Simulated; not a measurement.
# Sr2V2O6, PBE +U: a self-consistent calculation at fixed positions

Program: an electronic-structure code (development build), plane waves with its own PAW datasets. The cell matches entry 1512118 of the Crystallography Open Database, at 1.050 times its volume per atom.

## Input

Lengths are in Å, energies in eV and positions fractional. Keys for the starting density, mixing and convergence are left out.

```yaml
crystal:
  lattice:
    - [3.9051154, 3.9051154, 0.0]
    - [0.0, 3.9051154, 3.9051154]
    - [3.9051154, 0.0, 3.9051154]
  symmetry: { detect: false, time_reversal: true }
  atoms:
    - { symbol: Sr, position: [0.0, 0.0, 0.0] }
    - { symbol: Sr, position: [0.5, 0.5, 0.5] }
    - { symbol: V, position: [0.25, 0.25, 0.25], spin: 2.0 }
    - { symbol: V, position: [0.75, 0.75, 0.75], spin: 2.0 }
    - { symbol: O, position: [0.0, 0.0, 0.5] }
    - { symbol: O, position: [0.5, 0.5, 0.0] }
    - { symbol: O, position: [0.0, 0.5, 0.0] }
    - { symbol: O, position: [0.5, 0.0, 0.5] }
    - { symbol: O, position: [0.0, 0.5, 0.5] }
    - { symbol: O, position: [0.5, 0.0, 0.0] }
kpoints:
  mp_grid: { grid: [4, 4, 4], shift: [0.0, 0.0, 0.0] }
magnetization:
  spin_polarized: true
scf:
  occupations: { method: fermi_dirac }
  lower_state_search: "off"
hamiltonian:
  pseudopotentials: { kind: paw }
  xc: pbe
  hubbard:
    projectors: all-electron-ortho-atomic
    sites:
      - { l: d, u_eff: 4.84, site: 2 }
      - { l: d, u_eff: 4.84, site: 3 }
      - { l: p, u_eff: 3.32, site: 4 }
      - { l: p, u_eff: 3.32, site: 5 }
      - { l: p, u_eff: 3.32, site: 6 }
      - { l: p, u_eff: 3.32, site: 7 }
      - { l: p, u_eff: 3.32, site: 8 }
      - { l: p, u_eff: 3.32, site: 9 }
basis:
  ecutwfc: 420
```

## Result

- Free energy: -16314.4658 eV per cell, -1631.4466 eV per atom (its zero depends on the PAW datasets)
- Energy extrapolated to zero smearing: -16314.4656 eV per cell
- Valence electrons: 82
- k-points at the start of the run: 36
- Spin: collinear
- Total spin moment of the cell: about 2.0 μB

Electrons near each atom are the smooth valence density's integral over a sphere (radii in Å: Sr 1.40, V 1.40, O 0.95). The spheres may overlap, only waves up to 11 Å⁻¹ are summed, and the values aren't ionic charges. The spin moments are the program's own, from other spheres that don't overlap.

| Atom | Electrons | Spin moment, μB |
|---|---|---|
| Sr 1 | 8.04 | 0.00 |
| Sr 2 | 8.04 | 0.00 |
| V 3 | 12.99 | 0.86 |
| V 4 | 12.99 | 0.86 |
| O 5 | 5.78 | -0.03 |
| O 6 | 5.78 | -0.03 |
| O 7 | 5.78 | -0.02 |
| O 8 | 5.78 | -0.02 |
| O 9 | 5.78 | -0.03 |
| O 10 | 5.78 | -0.03 |

Long-wave Fourier components of the smooth valence density, as its integral over the cell times exp(-iG·r), in electrons:

| h k l | d, Å | Re | Im |
|---|---|---|---|
| 1 1 0 | 3.905 | -17.1 | 0.00 |
| 0 1 1 | 3.905 | -17.1 | 0.00 |
| 1 0 1 | 3.905 | -17.1 | 0.00 |
| 0 1 -1 | 2.761 | 14.8 | 0.00 |
| 1 0 -1 | 2.761 | 14.8 | 0.00 |
| 1 2 1 | 2.761 | 14.9 | 0.00 |
| 1 -1 0 | 2.761 | 14.8 | 0.00 |
| 2 1 1 | 2.761 | 14.9 | 0.00 |
| 1 1 2 | 2.761 | 14.9 | 0.00 |
| 1 2 0 | 2.355 | 0.00 | 0.03 |
| 2 2 1 | 2.355 | 0.00 | -0.10 |
| 0 2 1 | 2.355 | 0.00 | -0.03 |
| 2 0 1 | 2.355 | 0.00 | 0.09 |
| 2 1 0 | 2.355 | 0.00 | 0.12 |

This state isn't known to be the ground state.
